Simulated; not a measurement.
# Ta2Te6O2, PBE with spin-orbit coupling: a self-consistent calculation at fixed positions

Program: an electronic-structure code (development build), plane waves with its own PAW datasets. The cell is a known structure type with other elements put in, at an estimated volume. It was generated, and needn't be a real material.

## Input

Lengths are in Å, energies in eV and positions fractional. Keys for the starting density, mixing and convergence are left out.

```yaml
crystal:
  lattice:
    - [7.377069, 0.0, 0.0]
    - [0.0, 3.610352, 0.0]
    - [-3.257692, 0.0, 9.375899]
  atoms:
    - { symbol: Ta, position: [0.3339, 0.3443, 0.30055] }
    - { symbol: Ta, position: [0.6661, 0.8443, 0.69945] }
    - { symbol: Te, position: [0.9392, 0.362, 0.1864] }
    - { symbol: Te, position: [0.0608, 0.862, 0.8136] }
    - { symbol: Te, position: [0.4835, 0.863, 0.1588] }
    - { symbol: Te, position: [0.5165, 0.363, 0.8412] }
    - { symbol: Te, position: [0.7177, 0.367, 0.497] }
    - { symbol: Te, position: [0.2823, 0.867, 0.503] }
    - { symbol: O, position: [0.1151, 0.863, 0.0891] }
    - { symbol: O, position: [0.8849, 0.363, 0.9109] }
kpoints:
  mp_grid: { grid: [3, 5, 2], shift: [0.5, 0.0, 0.0] }
magnetization:
  noncollinear: true
  spin_orbit: true
scf:
  occupations: { method: fermi_dirac }
hamiltonian:
  pseudopotentials: { kind: paw_fr }
  xc: pbe
basis:
  ecutwfc: 420
```

## Result

- Free energy: -62935.5604 eV per cell, -6293.5560 eV per atom (its zero depends on the PAW datasets)
- Energy extrapolated to zero smearing: -62935.4550 eV per cell
- Valence electrons: 134
- k-points at the start of the run: 12
- Spin: spinor wavefunctions, with every site's spin moment under 0.01 μB

Electrons near each atom are the smooth valence density's integral over a sphere (radii in Å: Ta 1.40, Te 1.40, O 0.95). The spheres may overlap, only waves up to 11 Å⁻¹ are summed, and the values aren't ionic charges.

| Atom | Electrons |
|---|---|
| Ta 1 | 11.11 |
| Ta 2 | 11.11 |
| Te 3 | 13.89 |
| Te 4 | 13.89 |
| Te 5 | 14.12 |
| Te 6 | 14.12 |
| Te 7 | 14.18 |
| Te 8 | 14.18 |
| O 9 | 5.37 |
| O 10 | 5.37 |

Long-wave Fourier components of the smooth valence density, as its integral over the cell times exp(-iG·r), in electrons:

| h k l | d, Å | Re | Im |
|---|---|---|---|
| 0 0 1 | 9.376 | 0.33 | 0.00 |
| 1 0 0 | 6.968 | -10.4 | 0.00 |
| 1 0 -1 | 6.754 | 25.8 | 0.00 |
| 1 0 1 | 4.879 | -2.28 | 0.00 |
| 0 0 2 | 4.688 | -13.2 | 0.00 |
| 1 0 -2 | 4.662 | -6.52 | 0.00 |
| 2 0 -1 | 3.685 | 15.8 | 0.00 |
| 2 0 0 | 3.484 | 10.1 | 0.00 |
| 1 0 2 | 3.406 | 5.11 | 0.00 |
| 2 0 -2 | 3.377 | -29.6 | 0.00 |
| 0 1 1 | 3.369 | -9.42 | 5.75 |
| 0 1 -1 | 3.369 | 9.42 | -5.75 |
| 1 0 -3 | 3.282 | 0.87 | 0.00 |
| 1 1 0 | 3.206 | 16.0 | -16.3 |

This state isn't known to be the ground state.
